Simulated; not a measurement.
# TbSiAu3, PBEsol: a self-consistent calculation at fixed positions

Program: an electronic-structure code (development build), plane waves with its own PAW datasets. The cell is a known structure type with other elements put in, at an estimated volume. It was generated, and needn't be a real material.

## Input

Lengths are in Å, energies in eV and positions fractional. Keys for the starting density, mixing and convergence are left out.

```yaml
crystal:
  lattice:
    - [4.443062, 0.0, 0.0]
    - [0.0, 4.443062, 0.0]
    - [0.0, 0.0, 4.443062]
  atoms:
    - { symbol: Tb, position: [0.0, 0.0, 0.0] }
    - { symbol: Si, position: [0.5, 0.5, 0.5] }
    - { symbol: Au, position: [0.0, 0.5, 0.5] }
    - { symbol: Au, position: [0.5, 0.0, 0.5] }
    - { symbol: Au, position: [0.5, 0.5, 0.0] }
kpoints:
  mp_grid: { grid: [4, 4, 4], shift: [0.5, 0.5, 0.5] }
magnetization:
  spin_polarized: false
scf:
  occupations: { method: fermi_dirac }
  lower_state_search: "off"
hamiltonian:
  pseudopotentials: { kind: paw }
  xc: pbesol
basis:
  ecutwfc: 420
```

## Result

- Free energy: -49475.3355 eV per cell, -9895.0671 eV per atom (its zero depends on the PAW datasets)
- Energy extrapolated to zero smearing: -49474.8770 eV per cell
- Valence electrons: 80
- k-points at the start of the run: 4
- Spin: not polarised

Electrons near each atom are the smooth valence density's integral over a sphere (radii in Å: Tb 1.40, Si 1.40, Au 1.40). The spheres may overlap, only waves up to 11 Å⁻¹ are summed, and the values aren't ionic charges.

| Atom | Electrons |
|---|---|
| Tb 1 | 16.87 |
| Si 2 | 5.36 |
| Au 3 | 18.27 |
| Au 4 | 18.27 |
| Au 5 | 18.27 |

Long-wave Fourier components of the smooth valence density, as its integral over the cell times exp(-iG·r), in electrons:

| h k l | d, Å | Re | Im |
|---|---|---|---|
| 0 0 1 | 4.443 | -2.59 | 0.00 |
| 0 1 0 | 4.443 | -2.59 | 0.00 |
| 1 0 0 | 4.443 | -2.59 | 0.00 |
| 0 1 1 | 3.142 | 1.09 | 0.00 |
| 0 1 -1 | 3.142 | 1.09 | 0.00 |
| 1 0 1 | 3.142 | 1.09 | 0.00 |
| 1 0 -1 | 3.142 | 1.09 | 0.00 |
| 1 1 0 | 3.142 | 1.09 | 0.00 |
| 1 -1 0 | 3.142 | 1.09 | 0.00 |
| 1 1 1 | 2.565 | 39.4 | 0.00 |
| 1 1 -1 | 2.565 | 39.4 | 0.00 |
| 1 -1 1 | 2.565 | 39.4 | 0.00 |
| 1 -1 -1 | 2.565 | 39.4 | 0.00 |
| 0 0 2 | 2.221 | 33.9 | 0.00 |

This state isn't known to be the ground state.
